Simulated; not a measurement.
# Sr6Nd2Bi4, PBE: a self-consistent calculation at fixed positions

Program: an electronic-structure code (development build), plane waves with its own PAW datasets. The cell is a known structure type with other elements put in, at an estimated volume. It was generated, and needn't be a real material.

## Input

Lengths are in Å, energies in eV and positions fractional. Keys for the starting density, mixing and convergence are left out.

```yaml
crystal:
  lattice:
    - [0.0, 9.23822479, 0.0]
    - [5.33369506, 0.0, 0.0]
    - [0.0, 0.0, 8.49572456]
  atoms:
    - { symbol: Sr, position: [0.33335, 0.99995, 0.641] }
    - { symbol: Sr, position: [0.83335, 0.49995, 0.641] }
    - { symbol: Sr, position: [0.16665, 0.50005, 0.359] }
    - { symbol: Sr, position: [0.66665, 5.0e-05, 0.359] }
    - { symbol: Sr, position: [0.0, 0.0, 0.5] }
    - { symbol: Sr, position: [0.5, 0.5, 0.5] }
    - { symbol: Nd, position: [0.0, 0.0, 0.0] }
    - { symbol: Nd, position: [0.5, 0.5, 0.0] }
    - { symbol: Bi, position: [0.33335, 0.99995, 0.25062] }
    - { symbol: Bi, position: [0.83335, 0.49995, 0.25062] }
    - { symbol: Bi, position: [0.16665, 0.50005, 0.74938] }
    - { symbol: Bi, position: [0.66665, 5.0e-05, 0.74938] }
kpoints:
  mp_grid: { grid: [2, 4, 2], shift: [0.5, 0.0, 0.5] }
magnetization:
  spin_polarized: true
scf:
  occupations: { method: cold, width: 0.0426 }
hamiltonian:
  pseudopotentials: { kind: paw }
  xc: pbe
basis:
  ecutwfc: 420
```

## Result

- Free energy: -85517.0179 eV per cell, -7126.4182 eV per atom (its zero depends on the PAW datasets)
- Energy extrapolated to zero smearing: -85517.0201 eV per cell
- Valence electrons: 148
- k-points at the start of the run: 8
- Spin: collinear
- Total spin moment of the cell: about 11.4 μB

Electrons near each atom are the smooth valence density's integral over a sphere (radii in Å: Sr 1.40, Nd 1.40, Bi 1.40). The spheres may overlap, only waves up to 11 Å⁻¹ are summed, and the values aren't ionic charges. The spin moments are the program's own, from other spheres that don't overlap.

| Atom | Electrons | Spin moment, μB |
|---|---|---|
| Sr 1 | 8.20 | 0.16 |
| Sr 2 | 8.20 | 0.16 |
| Sr 3 | 8.20 | 0.16 |
| Sr 4 | 8.20 | 0.16 |
| Sr 5 | 8.17 | 0.24 |
| Sr 6 | 8.17 | 0.24 |
| Nd 7 | 11.51 | 3.96 |
| Nd 8 | 11.51 | 3.96 |
| Bi 9 | 12.99 | -0.03 |
| Bi 10 | 12.99 | -0.03 |
| Bi 11 | 12.99 | -0.03 |
| Bi 12 | 12.99 | -0.03 |

Long-wave Fourier components of the smooth valence density, as its integral over the cell times exp(-iG·r), in electrons:

| h k l | d, Å | Re | Im |
|---|---|---|---|
| 0 0 1 | 8.496 | -15.3 | 0.00 |
| 1 1 0 | 4.619 | -3.11 | 0.00 |
| 1 -1 0 | 4.619 | -3.15 | 0.00 |
| 2 0 0 | 4.619 | -3.09 | 0.00 |
| 0 0 2 | 4.248 | -16.8 | 0.00 |
| 1 1 1 | 4.058 | -5.97 | 0.00 |
| 1 1 -1 | 4.058 | 32.8 | 0.00 |
| 1 -1 1 | 4.058 | -5.95 | 0.00 |
| 1 -1 -1 | 4.058 | 32.9 | 0.00 |
| 2 0 1 | 4.058 | 32.9 | 0.00 |
| 2 0 -1 | 4.058 | -5.99 | 0.00 |
| 1 1 2 | 3.127 | 25.7 | 0.00 |
| 1 1 -2 | 3.127 | 58.0 | 0.00 |
| 1 -1 2 | 3.127 | 25.7 | 0.00 |

This state isn't known to be the ground state. An open f shell has many self-consistent states, and a run often ends in a higher one.
